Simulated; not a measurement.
# Ba2Cr2S3, PBE: a self-consistent calculation at fixed positions

Program: an electronic-structure code (development build), plane waves with its own PAW datasets. The cell is a crystal's, with a point defect. It was generated, and needn't be a real material.

## Input

Lengths are in Å, energies in eV and positions fractional. Keys for the starting density, mixing and convergence are left out.

```yaml
crystal:
  lattice:
    - [4.126225, -0.020399, 0.031619]
    - [-0.022955, 4.68215, -0.017]
    - [0.070077, -0.033482, 9.290023]
  atoms:
    - { symbol: Ba, position: [0.344143, 0.771528, 0.317646] }
    - { symbol: Ba, position: [0.803209, 0.266542, 0.651444] }
    - { symbol: Cr, position: [0.758838, 0.233266, 0.110742], spin: 3, spin_axis: [1.0, 0.0, 0.0] }
    - { symbol: Cr, position: [0.310761, 0.821222, 0.907228], spin: 3, spin_axis: [-0.5, 0.86602, 0.0] }
    - { symbol: S, position: [0.727781, 0.742851, 0.055464] }
    - { symbol: S, position: [0.200731, 0.247385, 0.971541] }
    - { symbol: S, position: [0.744517, 0.295644, 0.366299] }
kpoints:
  mp_grid: { grid: [4, 4, 2], shift: [0.5, 0.0, 0.0] }
magnetization:
  noncollinear: true
  spin_orbit: false
scf:
  occupations: { method: fermi_dirac }
hamiltonian:
  pseudopotentials: { kind: paw }
  xc: pbe
total_charge: -2
basis:
  ecutwfc: 420
```

## Result

- Free energy: -21346.2761 eV per cell, -3049.4680 eV per atom (its zero depends on the PAW datasets)
- Energy extrapolated to zero smearing: -21346.1883 eV per cell
- Valence electrons: 68
- k-points at the start of the run: 16
- Spin: spinor wavefunctions
- Total spin moment of the cell: about (-0.7, 0.7, 0.0) μB

Electrons near each atom are the smooth valence density's integral over a sphere (radii in Å: Ba 1.40, Cr 1.40, S 1.32). The spheres may overlap, only waves up to 11 Å⁻¹ are summed, and the values aren't ionic charges. The spin moments are the program's own, under a smooth weight round each atom that overlaps its neighbours', so an atom can show some of a neighbour's spin and they needn't add up to the total.

| Atom | Electrons | Spin moment (x, y, z), μB |
|---|---|---|
| Ba 1 | 7.57 | -0.02, 0.02, 0.00 |
| Ba 2 | 7.53 | -0.02, 0.02, 0.00 |
| Cr 3 | 13.65 | 1.78, -1.93, 0.00 |
| Cr 4 | 13.52 | -2.10, 2.29, 0.00 |
| S 5 | 5.67 | -0.02, 0.02, 0.00 |
| S 6 | 5.71 | -0.02, 0.02, 0.00 |
| S 7 | 5.59 | 0.02, -0.02, 0.00 |

Long-wave Fourier components of the smooth valence density, as its integral over the cell times exp(-iG·r), in electrons:

| h k l | d, Å | Re | Im |
|---|---|---|---|
| 0 0 1 | 9.289 | 19.6 | -7.06 |
| 0 1 0 | 4.682 | 5.16 | -5.24 |
| 0 0 2 | 4.644 | 7.47 | 1.01 |
| 0 1 -1 | 4.193 | 9.89 | 1.42 |
| 0 1 1 | 4.169 | 1.42 | 4.91 |
| 1 0 0 | 4.126 | -4.35 | 5.46 |
| 1 0 1 | 3.792 | 7.62 | -1.82 |
| 1 0 -1 | 3.749 | -11.5 | -5.14 |
| 0 1 -2 | 3.309 | 20.3 | -2.84 |
| 0 1 2 | 3.286 | -16.9 | 3.14 |
| 1 -1 0 | 3.111 | -23.2 | 3.59 |
| 1 0 2 | 3.108 | 23.2 | -7.57 |
| 0 0 3 | 3.096 | 6.61 | 0.51 |
| 1 1 0 | 3.080 | 19.3 | -12.8 |

This state isn't known to be the ground state.
